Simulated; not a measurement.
# Li2S2O5F2, r2SCAN: a self-consistent calculation at fixed positions

Program: an electronic-structure code (development build), plane waves with its own PAW datasets. The cell is a crystal's, with a point defect. It was generated, and needn't be a real material.

## Input

Lengths are in Å, energies in eV and positions fractional. Keys for the starting density, mixing and convergence are left out.

```yaml
crystal:
  lattice:
    - [4.264522, 3.767569, 0.092711]
    - [4.433213, -3.956627, 0.179169]
    - [-0.158544, 0.056504, -4.986358]
  atoms:
    - { symbol: Li, position: [0.187865, 0.809513, 0.004067] }
    - { symbol: Li, position: [0.806662, 0.194238, 0.995173] }
    - { symbol: S, position: [0.29271, 0.294374, 0.742353] }
    - { symbol: S, position: [0.70929, 0.710629, 0.269878] }
    - { symbol: O, position: [0.530008, 0.209268, 0.779937] }
    - { symbol: O, position: [0.792973, 0.472785, 0.223893] }
    - { symbol: O, position: [0.465887, 0.786832, 0.218937] }
    - { symbol: O, position: [0.210432, 0.52497, 0.778088] }
    - { symbol: F, position: [0.269486, 0.27316, 0.415244] }
    - { symbol: F, position: [0.719471, 0.724653, 0.579947] }
    - { symbol: O, position: [0.13016, 0.131298, 0.827678] }
kpoints:
  mp_grid: { grid: [3, 3, 4], shift: [0.5, 0.5, 0.5] }
magnetization:
  spin_polarized: false
scf:
  occupations: { method: fermi_dirac }
  lower_state_search: "off"
hamiltonian:
  pseudopotentials: { kind: paw }
  xc: r2scan
basis:
  ecutwfc: 500
```

## Result

- Free energy: -6684.7575 eV per cell, -607.7052 eV per atom (its zero depends on the PAW datasets)
- Energy extrapolated to zero smearing: -6684.7575 eV per cell
- Valence electrons: 62
- k-points at the start of the run: 18
- Spin: not polarised

Electrons near each atom are the smooth valence density's integral over a sphere (radii in Å: Li 1.40, S 1.32, O 0.95, F 0.96). The spheres may overlap, only waves up to 11 Å⁻¹ are summed, and the values aren't ionic charges.

| Atom | Electrons |
|---|---|
| Li 1 | 3.04 |
| Li 2 | 3.18 |
| S 3 | 10.20 |
| S 4 | 9.09 |
| O 5 | 6.07 |
| O 6 | 6.00 |
| O 7 | 6.03 |
| O 8 | 6.05 |
| F 9 | 6.80 |
| F 10 | 6.88 |
| O 11 | 5.92 |

Long-wave Fourier components of the smooth valence density, as its integral over the cell times exp(-iG·r), in electrons:

| h k l | d, Å | Re | Im |
|---|---|---|---|
| 0 1 0 | 5.893 | -7.24 | -4.05 |
| 1 0 0 | 5.649 | -6.87 | -4.13 |
| 0 0 1 | 4.978 | -0.76 | 4.46 |
| 1 1 0 | 4.339 | -15.7 | -5.71 |
| 0 1 -1 | 3.916 | -8.44 | -5.12 |
| 1 -1 0 | 3.859 | 11.8 | 0.40 |
| 1 0 -1 | 3.783 | -7.68 | -4.71 |
| 0 1 1 | 3.699 | 14.8 | 1.04 |
| 1 0 1 | 3.688 | 14.1 | 0.65 |
| 1 1 -1 | 3.377 | 28.7 | -1.77 |
| 1 1 1 | 3.175 | -1.98 | -1.72 |
| 1 -1 1 | 3.080 | -12.2 | 3.64 |
| 1 -1 -1 | 3.020 | -11.5 | -4.07 |
| 0 2 0 | 2.946 | -16.6 | -4.31 |

This state isn't known to be the ground state.
